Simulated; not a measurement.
# Li4Ga4S8, PBEsol: a self-consistent calculation at fixed positions

Program: an electronic-structure code (development build), plane waves with its own PAW datasets. The cell is strained, with displaced atoms. It was generated, and needn't be a real material.

## Input

Lengths are in Å, energies in eV and positions fractional. Keys for the starting density, mixing and convergence are left out.

```yaml
crystal:
  lattice:
    - [6.288871, -0.000156, 0.000368]
    - [-0.000189, 7.590355, 4.5e-05]
    - [0.000352, 3.5e-05, 6.016754]
  atoms:
    - { symbol: Li, position: [0.417295, 0.149103, 0.126189] }
    - { symbol: Li, position: [0.578281, 0.85902, 0.633054] }
    - { symbol: Li, position: [0.084918, 0.642154, 0.626354] }
    - { symbol: Li, position: [0.914432, 0.354312, 0.123128] }
    - { symbol: Ga, position: [0.074374, 0.124162, 0.611397] }
    - { symbol: Ga, position: [0.921451, 0.870313, 0.109355] }
    - { symbol: Ga, position: [0.424672, 0.635602, 0.116085] }
    - { symbol: Ga, position: [0.571452, 0.377007, 0.615429] }
    - { symbol: S, position: [0.092282, 0.644771, 0.004274] }
    - { symbol: S, position: [0.895523, 0.363826, 0.5017] }
    - { symbol: S, position: [0.402518, 0.133542, 0.506329] }
    - { symbol: S, position: [0.597102, 0.863802, 0.00222] }
    - { symbol: S, position: [0.058851, 0.115806, 0.984692] }
    - { symbol: S, position: [0.938366, 0.883477, 0.489324] }
    - { symbol: S, position: [0.431313, 0.607718, 0.486762] }
    - { symbol: S, position: [0.563007, 0.387091, 0.991937] }
kpoints:
  mp_grid: { grid: [3, 3, 3], shift: [0.0, 0.5, 0.0] }
magnetization:
  spin_polarized: false
scf:
  occupations: { method: cold, width: 0.035 }
  lower_state_search: "off"
hamiltonian:
  pseudopotentials: { kind: paw }
  xc: pbesol
basis:
  ecutwfc: 420
```

## Result

- Free energy: -22879.1684 eV per cell, -1429.9480 eV per atom (its zero depends on the PAW datasets)
- Energy extrapolated to zero smearing: -22879.1684 eV per cell
- Valence electrons: 112
- k-points at the start of the run: 14
- Spin: not polarised

Electrons near each atom are the smooth valence density's integral over a sphere (radii in Å: Li 1.40, Ga 1.40, S 1.32). The spheres may overlap, only waves up to 11 Å⁻¹ are summed, and the values aren't ionic charges.

| Atom | Electrons |
|---|---|
| Li 1 | 3.16 |
| Li 2 | 3.13 |
| Li 3 | 3.20 |
| Li 4 | 3.19 |
| Ga 5 | 12.71 |
| Ga 6 | 12.79 |
| Ga 7 | 12.69 |
| Ga 8 | 12.76 |
| S 9 | 5.58 |
| S 10 | 5.53 |
| S 11 | 5.53 |
| S 12 | 5.59 |
| S 13 | 5.53 |
| S 14 | 5.54 |
| S 15 | 5.59 |
| S 16 | 5.51 |

Long-wave Fourier components of the smooth valence density, as the integral over the cell of the density times exp(-iG·r), in electrons:

| h k l | d, Å | Re | Im |
|---|---|---|---|
| 0 1 0 | 7.590 | 0.27 | 0.93 |
| 1 0 0 | 6.289 | -0.16 | 0.19 |
| 0 0 1 | 6.017 | 0.16 | 0.23 |
| 1 -1 0 | 4.843 | 24.8 | -0.27 |
| 1 1 0 | 4.843 | 25.2 | -0.09 |
| 0 1 1 | 4.715 | 16.8 | 20.7 |
| 0 1 -1 | 4.715 | -15.7 | 20.2 |
| 1 0 1 | 4.348 | 0.29 | 1.01 |
| 1 0 -1 | 4.347 | 0.10 | 0.68 |
| 0 2 0 | 3.795 | -3.79 | 0.21 |
| 1 -1 1 | 3.773 | 6.76 | 9.67 |
| 1 1 1 | 3.773 | 5.80 | 9.02 |
| 1 -1 -1 | 3.772 | -7.62 | 8.30 |
| 1 1 -1 | 3.772 | -7.12 | 8.55 |

This state isn't known to be the ground state.
